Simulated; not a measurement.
# IrPt, PBE: a self-consistent calculation at fixed positions

Program: an electronic-structure code (development build), plane waves with its own PAW datasets. The system is an isolated atom, molecule or cluster in a periodic box.

## Input

Lengths are in Å, energies in eV and positions fractional. Keys for the starting density, mixing and convergence are left out.

```yaml
crystal:
  lattice:
    - [12.418112, 0.0, 0.0]
    - [0.0, 10.832743, 0.0]
    - [0.0, 0.0, 12.819689]
  atoms:
    - { symbol: Ir, position: [0.576263276, 0.505794469, 0.40934201], spin: 3.0 }
    - { symbol: Pt, position: [0.423736724, 0.494205531, 0.59065799], spin: 2.0 }
kpoints:
  mp_grid: { grid: [1, 1, 1], shift: [0.0, 0.0, 0.0] }
magnetization:
  spin_polarized: true
scf:
  occupations: { method: gaussian, width: 0.0643 }
hamiltonian:
  pseudopotentials: { kind: paw }
  xc: pbe
basis:
  ecutwfc: 420
```

## Result

- Free energy: -24447.5984 eV per cell, -12223.7992 eV per atom (its zero depends on the PAW datasets)
- Energy extrapolated to zero smearing: -24447.5984 eV per cell
- Valence electrons: 35
- k-points at the start of the run: 1
- Spin: collinear
- Total spin moment of the cell: about 3.0 μB

Electrons near each atom are the smooth valence density's integral over a sphere (radii in Å: Ir 1.40, Pt 1.40). The spheres may overlap, only waves up to 11 Å⁻¹ are summed, and the values aren't ionic charges. The spin moments are the program's own, from other spheres that don't overlap.

| Atom | Electrons | Spin moment, μB |
|---|---|---|
| Ir 1 | 15.23 | 2.18 |
| Pt 2 | 16.49 | 0.64 |

Long-wave Fourier components of the smooth valence density, as its integral over the cell times exp(-iG·r), in electrons:

| h k l | d, Å | Re | Im |
|---|---|---|---|
| 0 0 1 | 12.820 | -28.6 | 0.58 |
| 1 0 0 | 12.418 | -30.0 | -0.49 |
| 0 1 0 | 10.833 | -33.4 | -0.04 |
| 1 0 1 | 8.919 | 32.5 | -0.10 |
| 1 0 -1 | 8.919 | 16.6 | 0.95 |
| 0 1 1 | 8.274 | 27.9 | -0.55 |
| 0 1 -1 | 8.274 | 26.7 | 0.62 |
| 1 1 0 | 8.163 | 28.1 | 0.53 |
| 1 -1 0 | 8.163 | 29.2 | 0.46 |
| 1 1 1 | 6.886 | -31.2 | 0.06 |
| 1 1 -1 | 6.886 | -14.9 | -0.98 |
| 1 -1 1 | 6.886 | -31.0 | 0.14 |
| 1 -1 -1 | 6.886 | -16.8 | -0.93 |
| 0 0 2 | 6.410 | 13.1 | -1.00 |

This state isn't known to be the ground state.
